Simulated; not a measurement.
# NdBaFe2O5, PBE: a self-consistent calculation at fixed positions

Program: an electronic-structure code (development build), plane waves with its own PAW datasets. The cell is strained, with displaced atoms. It was generated, and needn't be a real material.

## Input

Lengths are in Å, energies in eV and positions fractional. Keys for the starting density, mixing and convergence are left out.

```yaml
crystal:
  lattice:
    - [3.959876, -0.010271, 0.014957]
    - [-0.010254, 3.902439, -0.030958]
    - [0.028847, -0.059801, 7.731812]
  atoms:
    - { symbol: Nd, position: [0.036662, 0.976309, 0.492294] }
    - { symbol: Ba, position: [0.985, 0.974458, 0.995915] }
    - { symbol: Fe, position: [0.488446, 0.536866, 0.257581] }
    - { symbol: Fe, position: [0.478938, 0.509244, 0.728907] }
    - { symbol: O, position: [0.489054, 0.486955, 0.005485] }
    - { symbol: O, position: [0.504595, 0.991535, 0.302171] }
    - { symbol: O, position: [0.488899, 0.022293, 0.691654] }
    - { symbol: O, position: [0.009731, 0.496077, 0.302774] }
    - { symbol: O, position: [0.993206, 0.492322, 0.697797] }
kpoints:
  mp_grid: { grid: [5, 5, 3], shift: [0.0, 0.5, 0.5] }
magnetization:
  spin_polarized: false
scf:
  occupations: { method: fermi_dirac }
  lower_state_search: "off"
hamiltonian:
  pseudopotentials: { kind: paw }
  xc: pbe
basis:
  ecutwfc: 420
```

## Result

- Free energy: -25082.4561 eV per cell, -2786.9396 eV per atom (its zero depends on the PAW datasets)
- Energy extrapolated to zero smearing: -25082.0776 eV per cell
- Valence electrons: 86
- k-points at the start of the run: 38
- Spin: not polarised

Electrons near each atom are the smooth valence density's integral over a sphere (radii in Å: Nd 1.40, Ba 1.40, Fe 1.40, O 0.95). The spheres may overlap, only waves up to 11 Å⁻¹ are summed, and the values aren't ionic charges.

| Atom | Electrons |
|---|---|
| Nd 1 | 11.56 |
| Ba 2 | 7.39 |
| Fe 3 | 16.35 |
| Fe 4 | 16.06 |
| O 5 | 5.61 |
| O 6 | 5.69 |
| O 7 | 5.65 |
| O 8 | 5.65 |
| O 9 | 5.64 |

Long-wave Fourier components of the smooth valence density, as the integral over the cell of the density times exp(-iG·r), in electrons:

| h k l | d, Å | Re | Im |
|---|---|---|---|
| 0 0 1 | 7.731 | -8.48 | -0.74 |
| 1 0 0 | 3.960 | -17.2 | -4.83 |
| 0 1 0 | 3.902 | -17.0 | 4.57 |
| 0 0 2 | 3.865 | -22.2 | -1.68 |
| 1 0 1 | 3.535 | -5.16 | 2.42 |
| 1 0 -1 | 3.514 | -6.30 | 2.08 |
| 0 1 -1 | 3.506 | -9.30 | -0.40 |
| 0 1 1 | 3.462 | -3.02 | -1.21 |
| 1 -1 0 | 2.787 | 16.9 | 2.76 |
| 1 0 2 | 2.776 | 25.1 | 4.06 |
| 1 1 0 | 2.772 | 17.5 | -0.06 |
| 0 1 -2 | 2.768 | 26.3 | -4.18 |
| 1 0 -2 | 2.756 | 25.4 | -2.06 |
| 0 1 2 | 2.725 | 24.4 | 0.94 |

This state isn't known to be the ground state. Spin polarisation was switched off, and a magnetic state may lie much lower.
